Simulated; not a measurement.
# O6WSr2Ir, PBE: a self-consistent calculation at fixed positions

Program: an electronic-structure code (development build), plane waves with its own PAW datasets. The cell is a known structure type with other elements put in, then strained and with its atoms displaced. It was generated, and needn't be a real material.

## Input

Lengths are in Å, energies in eV and positions fractional. Keys for the starting density, mixing and convergence are left out.

```yaml
crystal:
  lattice:
    - [-0.103757, 3.893899, 3.971479]
    - [3.854656, 0.014537, 3.853185]
    - [4.014776, 3.935725, -0.145583]
  atoms:
    - { symbol: O, position: [0.769049, 0.243906, 0.249054] }
    - { symbol: O, position: [0.258292, 0.749868, 0.239921] }
    - { symbol: O, position: [0.245344, 0.750723, 0.758361] }
    - { symbol: O, position: [0.748778, 0.215767, 0.758728] }
    - { symbol: O, position: [0.277908, 0.250331, 0.744111] }
    - { symbol: O, position: [0.735754, 0.74075, 0.263902] }
    - { symbol: W, position: [0.998683, 0.010735, 0.976301] }
    - { symbol: Sr, position: [0.259991, 0.243001, 0.261277] }
    - { symbol: Sr, position: [0.767387, 0.753433, 0.73048] }
    - { symbol: Ir, position: [0.478123, 0.49887, 0.525542] }
kpoints:
  mp_grid: { grid: [4, 4, 4], shift: [0.5, 0.5, 0.5] }
magnetization:
  spin_polarized: false
scf:
  occupations: { method: fermi_dirac, width: 0.0551 }
  lower_state_search: "off"
hamiltonian:
  pseudopotentials: { kind: paw }
  xc: pbe
basis:
  ecutwfc: 420
```

## Result

- Free energy: -32816.7405 eV per cell, -3281.6741 eV per atom (its zero depends on the PAW datasets)
- Energy extrapolated to zero smearing: -32816.7072 eV per cell
- Valence electrons: 87
- k-points at the start of the run: 32
- Spin: not polarised

Electrons near each atom are the smooth valence density's integral over a sphere (radii in Å: O 0.95, W 1.40, Sr 1.40, Ir 1.40). The spheres may overlap, only waves up to 11 Å⁻¹ are summed, and the values aren't ionic charges.

| Atom | Electrons |
|---|---|
| O 1 | 5.70 |
| O 2 | 5.75 |
| O 3 | 5.84 |
| O 4 | 5.86 |
| O 5 | 5.88 |
| O 6 | 5.72 |
| W 7 | 13.17 |
| Sr 8 | 8.05 |
| Sr 9 | 8.06 |
| Ir 10 | 16.99 |

Long-wave Fourier components of the smooth valence density, as its integral over the cell times exp(-iG·r), in electrons:

| h k l | d, Å | Re | Im |
|---|---|---|---|
| 0 0 1 | 4.702 | -3.96 | 3.46 |
| 1 0 0 | 4.636 | -3.45 | -1.67 |
| 1 1 1 | 4.481 | -4.59 | 0.99 |
| 0 1 0 | 4.459 | -1.50 | -0.57 |
| 0 1 1 | 3.980 | 19.3 | -0.32 |
| 1 1 0 | 3.978 | 19.3 | 2.83 |
| 1 0 1 | 3.907 | 19.3 | 0.68 |
| 1 0 -1 | 2.912 | 16.2 | 0.95 |
| 1 1 2 | 2.808 | 15.4 | -0.96 |
| 0 1 -1 | 2.796 | 15.5 | -1.04 |
| 2 1 1 | 2.779 | 15.6 | -0.09 |
| 1 -1 0 | 2.769 | 15.4 | 1.93 |
| 1 2 1 | 2.725 | 14.8 | 1.77 |
| 0 1 2 | 2.451 | -2.19 | 3.92 |

This state isn't known to be the ground state.
